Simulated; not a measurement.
# CrCs2F6, PBE +U: a self-consistent calculation at fixed positions

Program: an electronic-structure code (development build), plane waves with its own PAW datasets. The cell is a known structure type with other elements put in, at an estimated volume. It was generated, and needn't be a real material.

## Input

Lengths are in Å, energies in eV and positions fractional. Keys for the starting density, mixing and convergence are left out.

```yaml
crystal:
  lattice:
    - [0.0, 4.2806621, 4.2806621]
    - [4.2806621, 0.0, 4.2806621]
    - [4.2806621, 4.2806621, 0.0]
  atoms:
    - { symbol: Cr, position: [0.0, 0.0, 0.0] }
    - { symbol: Cs, position: [0.25, 0.25, 0.25] }
    - { symbol: Cs, position: [0.75, 0.75, 0.75] }
    - { symbol: F, position: [0.798, 0.202, 0.202] }
    - { symbol: F, position: [0.202, 0.798, 0.202] }
    - { symbol: F, position: [0.202, 0.798, 0.798] }
    - { symbol: F, position: [0.798, 0.202, 0.798] }
    - { symbol: F, position: [0.202, 0.202, 0.798] }
    - { symbol: F, position: [0.798, 0.798, 0.202] }
kpoints:
  mp_grid: { grid: [4, 4, 4], shift: [0.0, 0.0, 0.0] }
magnetization:
  spin_polarized: true
scf:
  occupations: { method: fermi_dirac }
hamiltonian:
  pseudopotentials: { kind: paw }
  xc: pbe
  hubbard:
    projectors: all-electron-ortho-atomic
    sites:
      - { species: Cr, l: d, u_eff: 1.23 }
      - { species: F, l: p, u_eff: 0.0 }
    v: [{ species: [Cr, F], l: [d, p], v: 1.44, r_cut: 2.075 }]
basis:
  ecutwfc: 420
```

## Result

- Free energy: -19577.2910 eV per cell, -2175.2546 eV per atom (its zero depends on the PAW datasets)
- Energy extrapolated to zero smearing: -19577.2895 eV per cell
- Valence electrons: 74
- k-points at the start of the run: 36 (the crystal's symmetry wasn't imposed)
- Spin: collinear
- Total spin moment of the cell: about 2.0 μB

Electrons near each atom are the smooth valence density's integral over a sphere (radii in Å: Cr 1.40, Cs 1.40, F 0.96). The spheres may overlap, only waves up to 11 Å⁻¹ are summed, and the values aren't ionic charges. The spin moments are the program's own, from other spheres that don't overlap.

| Atom | Electrons | Spin moment, μB |
|---|---|---|
| Cr 1 | 17.19 | 1.43 |
| Cs 2 | 6.72 | 0.00 |
| Cs 3 | 6.72 | 0.00 |
| F 4 | 6.78 | 0.03 |
| F 5 | 6.78 | 0.03 |
| F 6 | 6.78 | 0.03 |
| F 7 | 6.78 | 0.03 |
| F 8 | 6.78 | 0.03 |
| F 9 | 6.78 | 0.03 |

Long-wave Fourier components of the smooth valence density, as its integral over the cell times exp(-iG·r), in electrons:

| h k l | d, Å | Re | Im |
|---|---|---|---|
| 0 0 1 | 4.943 | 23.0 | 0.00 |
| 0 1 0 | 4.943 | 23.0 | 0.00 |
| 1 0 0 | 4.943 | 23.0 | 0.00 |
| 1 1 1 | 4.943 | 23.0 | 0.00 |
| 0 1 1 | 4.281 | 15.6 | 0.00 |
| 1 0 1 | 4.281 | 15.6 | 0.00 |
| 1 1 0 | 4.281 | 15.6 | 0.00 |
| 1 2 1 | 3.027 | 8.25 | 0.00 |
| 2 1 1 | 3.027 | 8.17 | 0.00 |
| 0 1 -1 | 3.027 | 8.25 | 0.00 |
| 1 0 -1 | 3.027 | 8.17 | 0.00 |
| 1 1 2 | 3.027 | 8.17 | 0.00 |
| 1 -1 0 | 3.027 | 8.25 | 0.00 |
| 1 1 -1 | 2.581 | 6.34 | 0.00 |

This state isn't known to be the ground state.
